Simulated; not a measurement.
# Be2Fe2Bi2, a composed functional: a self-consistent calculation at fixed positions

Program: an electronic-structure code (development build), plane waves with its own PAW datasets. The cell is a known structure type with other elements put in, at an estimated volume. It was generated, and needn't be a real material.

## Input

Lengths are in Å, energies in eV and positions fractional. Keys for the starting density, mixing and convergence are left out.

```yaml
crystal:
  lattice:
    - [4.201715, 0.0, 0.0]
    - [-2.100857, 3.638792, 0.0]
    - [0.0, 0.0, 6.816407]
  atoms:
    - { symbol: Be, position: [0.3333, 0.6667, 0.0], spin: 0.0 }
    - { symbol: Be, position: [0.6666, 0.3333, 0.5], spin: 0.0 }
    - { symbol: Fe, position: [0.0, 0.0, 0.159], spin: 4.0 }
    - { symbol: Fe, position: [0.0, 0.0, 0.659], spin: 4.0 }
    - { symbol: Bi, position: [0.3333, 0.6667, 0.391], spin: 0.0 }
    - { symbol: Bi, position: [0.6666, 0.3333, 0.891], spin: 0.0 }
kpoints:
  mp_grid: { grid: [3, 3, 2], shift: [0, 0, 0] }
magnetization:
  spin_polarized: true
scf:
  occupations: { method: fermi_dirac }
hamiltonian:
  pseudopotentials: { kind: paw }
  xc:
    exchange: hjs_pbesol
    correlation: pbesol
    exx: { coeff: 0.286, omega: 0.24 }
basis:
  ecutwfc: 420
```

## Result

The hybrid ran on the mesh above. Its free energy and density were then corrected to a 5×5×3 mesh, by adding the change that a PBEsol run showed between the two meshes.

- Free energy: -33677.7049 eV per cell, -5612.9508 eV per atom (its zero depends on the PAW datasets)
- Valence electrons: 66
- k-points at the start of the run: 8
- Spin: collinear
- Total spin moment of the cell: about 6.5 μB

Electrons near each atom are the smooth valence density's integral over a sphere (radii in Å: Be 1.31, Fe 1.40, Bi 1.40). The spheres may overlap, only waves up to 11 Å⁻¹ are summed, and the values aren't ionic charges. The spin moments are the program's own, from other spheres that don't overlap.

| Atom | Electrons | Spin moment, μB |
|---|---|---|
| Be 1 | 1.83 | 0.01 |
| Be 2 | 1.83 | 0.01 |
| Fe 3 | 15.21 | 2.99 |
| Fe 4 | 15.21 | 2.99 |
| Bi 5 | 13.14 | 0.01 |
| Bi 6 | 13.14 | 0.01 |

Long-wave Fourier components of the smooth valence density, as its integral over the cell times exp(-iG·r), in electrons:

| h k l | d, Å | Re | Im |
|---|---|---|---|
| 0 1 0 | 3.639 | 14.7 | 0.00 |
| 1 0 0 | 3.639 | 14.7 | 0.00 |
| 1 -1 0 | 3.639 | 14.7 | 0.00 |
| 0 0 2 | 3.408 | -5.01 | -4.68 |
| 0 1 1 | 3.210 | 9.34 | -10.3 |
| 0 1 -1 | 3.210 | -9.34 | -10.3 |
| 1 0 1 | 3.210 | -9.34 | 10.3 |
| 1 0 -1 | 3.210 | 9.33 | 10.3 |
| 1 -1 1 | 3.210 | 9.34 | -10.3 |
| 1 -1 -1 | 3.210 | -9.33 | -10.3 |
| 0 1 2 | 2.487 | -9.91 | -24.6 |
| 0 1 -2 | 2.487 | -9.91 | 24.6 |
| 1 0 2 | 2.487 | -9.91 | -24.6 |
| 1 0 -2 | 2.487 | -9.91 | 24.6 |

This state isn't known to be the ground state.
